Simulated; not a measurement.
# Na6Al2Si4, PBE: a self-consistent calculation at fixed positions

Program: an electronic-structure code (development build), plane waves with its own PAW datasets. The cell is a known structure type with other elements put in, then strained and with its atoms displaced. It was generated, and needn't be a real material.

## Input

Lengths are in Å, energies in eV and positions fractional. Keys for the starting density, mixing and convergence are left out.

```yaml
crystal:
  lattice:
    - [-0.201945, -0.088992, 5.968645]
    - [6.706856, -0.112775, -0.225074]
    - [3.344557, 6.77565, -3.193467]
  atoms:
    - { symbol: Na, position: [0.251475, 0.496747, 0.010761] }
    - { symbol: Na, position: [0.759495, 0.474871, 0.038935] }
    - { symbol: Al, position: [0.198588, 0.970822, 0.000479] }
    - { symbol: Al, position: [0.73192, 0.986564, 0.980413] }
    - { symbol: Si, position: [0.115425, 0.119415, 0.206675] }
    - { symbol: Si, position: [0.885401, 0.923672, 0.803627] }
    - { symbol: Si, position: [0.371457, 0.298434, 0.776801] }
    - { symbol: Si, position: [0.577958, 0.686817, 0.19214] }
    - { symbol: Na, position: [0.284585, 0.988635, 0.625753] }
    - { symbol: Na, position: [0.655471, 0.984042, 0.393239] }
    - { symbol: Na, position: [0.188536, 0.625146, 0.362547] }
    - { symbol: Na, position: [0.779455, 0.369508, 0.586783] }
kpoints:
  mp_grid: { grid: [4, 3, 3], shift: [0.5, 0.0, 0.5] }
magnetization:
  spin_polarized: false
scf:
  occupations: { method: fermi_dirac }
  lower_state_search: "off"
hamiltonian:
  pseudopotentials: { kind: paw }
  xc: pbe
basis:
  ecutwfc: 420
```

## Result

- Free energy: -12532.8478 eV per cell, -1044.4040 eV per atom (its zero depends on the PAW datasets)
- Energy extrapolated to zero smearing: -12532.7461 eV per cell
- Valence electrons: 76
- k-points at the start of the run: 18
- Spin: not polarised

Electrons near each atom are the smooth valence density's integral over a sphere (radii in Å: Na 1.40, Al 1.40, Si 1.40). The spheres may overlap, only waves up to 11 Å⁻¹ are summed, and the values aren't ionic charges.

| Atom | Electrons |
|---|---|
| Na 1 | 8.47 |
| Na 2 | 8.40 |
| Al 3 | 2.57 |
| Al 4 | 2.38 |
| Si 5 | 3.18 |
| Si 6 | 3.66 |
| Si 7 | 3.08 |
| Si 8 | 3.26 |
| Na 9 | 8.33 |
| Na 10 | 8.29 |
| Na 11 | 8.30 |
| Na 12 | 8.32 |

Long-wave Fourier components of the smooth valence density, as its integral over the cell times exp(-iG·r), in electrons:

| h k l | d, Å | Re | Im |
|---|---|---|---|
| 0 0 1 | 6.782 | -0.40 | -3.48 |
| 0 1 0 | 6.086 | -4.30 | -0.44 |
| 0 1 1 | 5.921 | -5.20 | 5.41 |
| 1 0 -1 | 5.517 | 1.58 | -1.81 |
| 1 0 0 | 5.393 | -1.12 | -1.37 |
| 1 -1 -1 | 4.608 | 1.50 | -0.93 |
| 1 1 0 | 4.306 | 2.28 | -1.02 |
| 1 -1 -2 | 3.812 | 11.8 | 1.65 |
| 1 -1 0 | 3.811 | -12.5 | -0.56 |
| 0 1 -1 | 3.808 | -22.4 | -5.23 |
| 1 1 -1 | 3.711 | -8.53 | -0.44 |
| 0 1 2 | 3.688 | -22.7 | 1.10 |
| 1 0 -2 | 3.656 | -1.84 | 5.77 |
| 1 1 1 | 3.564 | 8.68 | 3.11 |

This state isn't known to be the ground state.
